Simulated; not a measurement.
# Rh2Si2Pr, r2SCAN: a self-consistent calculation at fixed positions

Program: an electronic-structure code (development build), plane waves with its own PAW datasets. The cell is a slab in vacuum. It was generated, and needn't be a real material.

## Input

Lengths are in Å, energies in eV and positions fractional. Keys for the starting density, mixing and convergence are left out.

```yaml
crystal:
  lattice:
    - [6.038715, 0.0, 0.0]
    - [1.507448, 3.854111, 0.0]
    - [0.0, 0.0, 20.28422128]
  atoms:
    - { symbol: Rh, position: [0.67365, 0.65946, 0.51332003] }
    - { symbol: Rh, position: [0.519688, 0.249094, 0.41904493] }
    - { symbol: Si, position: [0.448839, 0.284705, 0.53862093] }
    - { symbol: Si, position: [0.007632, 0.504931, 0.58095508] }
    - { symbol: Pr, position: [0.073076, 0.966103, 0.46501226] }
kpoints:
  mp_grid: { grid: [3, 5, 1], shift: [0.0, 0.0, 0.0] }
magnetization:
  spin_polarized: false
scf:
  occupations: { method: gaussian, width: 0.1376 }
hamiltonian:
  pseudopotentials: { kind: paw }
  xc: r2scan
efield:
  axis: 3
  dipole_correction: true
  amplitude: -0.209
basis:
  ecutwfc: 500
```

## Result

- Free energy: -21053.7656 eV per cell, -4210.7531 eV per atom (its zero depends on the PAW datasets)
- Energy extrapolated to zero smearing: -21053.6856 eV per cell
- Valence electrons: 55
- k-points at the start of the run: 8
- Spin: not polarised

Electrons near each atom are the smooth valence density's integral over a sphere (radii in Å: Rh 1.40, Si 1.40, Pr 1.40). The spheres may overlap, only waves up to 11 Å⁻¹ are summed, and the values aren't ionic charges.

| Atom | Electrons |
|---|---|
| Rh 1 | 16.28 |
| Rh 2 | 16.03 |
| Si 3 | 3.25 |
| Si 4 | 3.08 |
| Pr 5 | 10.30 |

Long-wave Fourier components of the smooth valence density, as its integral over the cell times exp(-iG·r), in electrons:

| h k l | d, Å | Re | Im |
|---|---|---|---|
| 0 0 1 | 20.284 | -51.0 | -6.63 |
| 0 0 2 | 10.142 | 40.4 | 11.4 |
| 0 0 3 | 6.761 | -26.6 | -12.9 |
| 1 0 0 | 5.624 | -12.7 | 9.66 |
| 1 0 1 | 5.419 | 10.4 | -4.09 |
| 1 0 -1 | 5.419 | 12.1 | -14.9 |
| 0 0 4 | 5.071 | 13.5 | 11.0 |
| 1 0 2 | 4.918 | -5.51 | 0.43 |
| 1 0 -2 | 4.918 | -9.16 | 17.5 |
| 1 0 3 | 4.324 | -0.82 | -0.03 |
| 1 0 -3 | 4.324 | 5.14 | -16.5 |
| 0 0 5 | 4.057 | -3.95 | -6.34 |
| 1 1 0 | 3.913 | 0.32 | 1.67 |
| 0 1 0 | 3.854 | -1.81 | -2.04 |

This state isn't known to be the ground state.
